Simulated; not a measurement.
# Bi2Cl4Cu2S2, r2SCAN: a self-consistent calculation at fixed positions

Program: an electronic-structure code (development build), plane waves with its own PAW datasets. The cell is a slab in vacuum. It was generated, and needn't be a real material.

## Input

Lengths are in Å, energies in eV and positions fractional. Keys for the starting density, mixing and convergence are left out.

```yaml
crystal:
  lattice:
    - [8.562643, 0.0, 0.0]
    - [-0.082956, -6.570664, 0.0]
    - [0.0, 0.0, 19.90482588]
  atoms:
    - { symbol: Bi, position: [0.777093, 0.505275, 0.49637423] }
    - { symbol: Bi, position: [0.276555, 0.753143, 0.57296788] }
    - { symbol: Cl, position: [0.447735, 0.405437, 0.50709918] }
    - { symbol: Cl, position: [0.953797, 0.8699, 0.56373018] }
    - { symbol: Cl, position: [0.566948, 0.852072, 0.56618219] }
    - { symbol: Cl, position: [0.078384, 0.404039, 0.50667512] }
    - { symbol: Cu, position: [0.509692, 0.034741, 0.44047742], spin: 1.0 }
    - { symbol: Cu, position: [0.996891, 0.050133, 0.43432614], spin: 1.0 }
    - { symbol: S, position: [0.758185, 0.143394, 0.42703212] }
    - { symbol: S, position: [0.242926, 0.935501, 0.4500684] }
kpoints:
  mp_grid: { grid: [2, 3, 1], shift: [0.0, 0.5, 0.0] }
magnetization:
  spin_polarized: true
scf:
  occupations: { method: fermi_dirac }
hamiltonian:
  pseudopotentials: { kind: paw }
  xc: r2scan
efield:
  axis: 3
  dipole_correction: true
  amplitude: -0.031
basis:
  ecutwfc: 500
```

## Result

- Free energy: -44233.7879 eV per cell, -4423.3788 eV per atom (its zero depends on the PAW datasets)
- Energy extrapolated to zero smearing: -44233.7373 eV per cell
- Valence electrons: 108
- k-points at the start of the run: 4
- Spin: collinear
- Total spin moment of the cell: about -0.1 μB

Electrons near each atom are the smooth valence density's integral over a sphere (radii in Å: Bi 1.40, Cl 1.28, Cu 1.40, S 1.32). The spheres may overlap, only waves up to 11 Å⁻¹ are summed, and the values aren't ionic charges. The spin moments are the program's own, from other spheres that don't overlap.

| Atom | Electrons | Spin moment, μB |
|---|---|---|
| Bi 1 | 12.50 | -0.15 |
| Bi 2 | 12.51 | 0.00 |
| Cl 3 | 6.15 | -0.01 |
| Cl 4 | 6.17 | 0.01 |
| Cl 5 | 6.20 | 0.01 |
| Cl 6 | 6.16 | -0.01 |
| Cu 7 | 18.26 | 0.10 |
| Cu 8 | 18.45 | 0.09 |
| S 9 | 5.34 | 0.10 |
| S 10 | 5.24 | 0.01 |

Long-wave Fourier components of the smooth valence density, as its integral over the cell times exp(-iG·r), in electrons:

| h k l | d, Å | Re | Im |
|---|---|---|---|
| 0 0 1 | 19.905 | -100 | -6.67 |
| 0 0 2 | 9.952 | 78.5 | 12.7 |
| 1 0 0 | 8.562 | 0.52 | 0.88 |
| 1 0 1 | 7.865 | 5.18 | -3.21 |
| 1 0 -1 | 7.865 | -6.04 | 0.43 |
| 0 0 3 | 6.635 | -49.0 | -17.2 |
| 0 1 0 | 6.571 | 27.5 | 4.08 |
| 1 0 2 | 6.491 | -9.36 | 5.73 |
| 1 0 -2 | 6.491 | 9.72 | -0.22 |
| 0 1 1 | 6.239 | -37.1 | -15.7 |
| 0 1 -1 | 6.239 | -10.1 | 9.75 |
| 0 1 2 | 5.483 | 36.3 | 23.1 |
| 0 1 -2 | 5.483 | -10.7 | -23.1 |
| 1 -1 0 | 5.245 | -12.3 | -1.83 |

This state isn't known to be the ground state.
